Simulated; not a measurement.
# Ge2Nb, a composed functional: a self-consistent calculation at fixed positions

Program: an electronic-structure code (development build), plane waves with its own PAW datasets. The cell is a known structure type with other elements put in, then strained and with its atoms displaced. It was generated, and needn't be a real material.

## Input

Lengths are in Å, energies in eV and positions fractional. Keys for the starting density, mixing and convergence are left out.

```yaml
crystal:
  lattice:
    - [-0.028744, 3.331563, 0.009884]
    - [3.314404, -0.028744, -0.045621]
    - [1.699114, 1.639216, -4.133459]
  atoms:
    - { symbol: Ge, position: [0.309408, 0.327448, 0.337681] }
    - { symbol: Ge, position: [0.688676, 0.651551, 0.678957] }
    - { symbol: Nb, position: [0.967099, 0.022563, 0.015645] }
kpoints:
  mp_grid: { grid: [4, 4, 3], shift: [0, 0, 0] }
magnetization:
  spin_polarized: false
scf:
  occupations: { method: fermi_dirac }
hamiltonian:
  pseudopotentials: { kind: paw }
  xc: { exchange: pbe, correlation: pbe, exx: { coeff: 0.127 } }
basis:
  ecutwfc: 420
```

## Result

The hybrid ran on the mesh above. Its free energy and density were then corrected to a 6×6×5 mesh, by adding the change that a PBE run showed between the two meshes.

- Free energy: -13144.4580 eV per cell, -4381.4860 eV per atom (its zero depends on the PAW datasets)
- Valence electrons: 41
- k-points at the start of the run: 26
- Spin: not polarised

Electrons near each atom are the smooth valence density's integral over a sphere (radii in Å: Ge 1.40, Nb 1.40). The spheres may overlap, only waves up to 11 Å⁻¹ are summed, and the values aren't ionic charges.

| Atom | Electrons |
|---|---|
| Ge 1 | 13.35 |
| Ge 2 | 13.34 |
| Nb 3 | 11.60 |

Long-wave Fourier components of the smooth valence density, as the integral over the cell of the density times exp(-iG·r), in electrons:

| h k l | d, Å | Re | Im |
|---|---|---|---|
| 0 0 1 | 4.114 | -1.76 | -0.34 |
| 0 1 1 | 3.103 | -2.94 | -1.83 |
| 1 0 0 | 3.094 | -0.40 | 1.42 |
| 1 0 1 | 3.082 | -5.59 | 1.35 |
| 0 1 0 | 3.045 | -3.39 | -1.67 |
| 1 -1 0 | 2.369 | 20.9 | 0.69 |
| 1 1 1 | 2.329 | 21.0 | 0.16 |
| 0 1 2 | 2.142 | 19.3 | -1.96 |
| 1 0 -1 | 2.123 | 19.1 | 2.10 |
| 1 0 2 | 2.112 | 18.8 | -1.43 |
| 0 1 -1 | 2.085 | 18.8 | 1.61 |
| 1 -1 -1 | 2.075 | -5.81 | 1.77 |
| 0 0 2 | 2.057 | -4.30 | 0.10 |
| 1 1 2 | 2.040 | -1.44 | -0.32 |

This state isn't known to be the ground state.
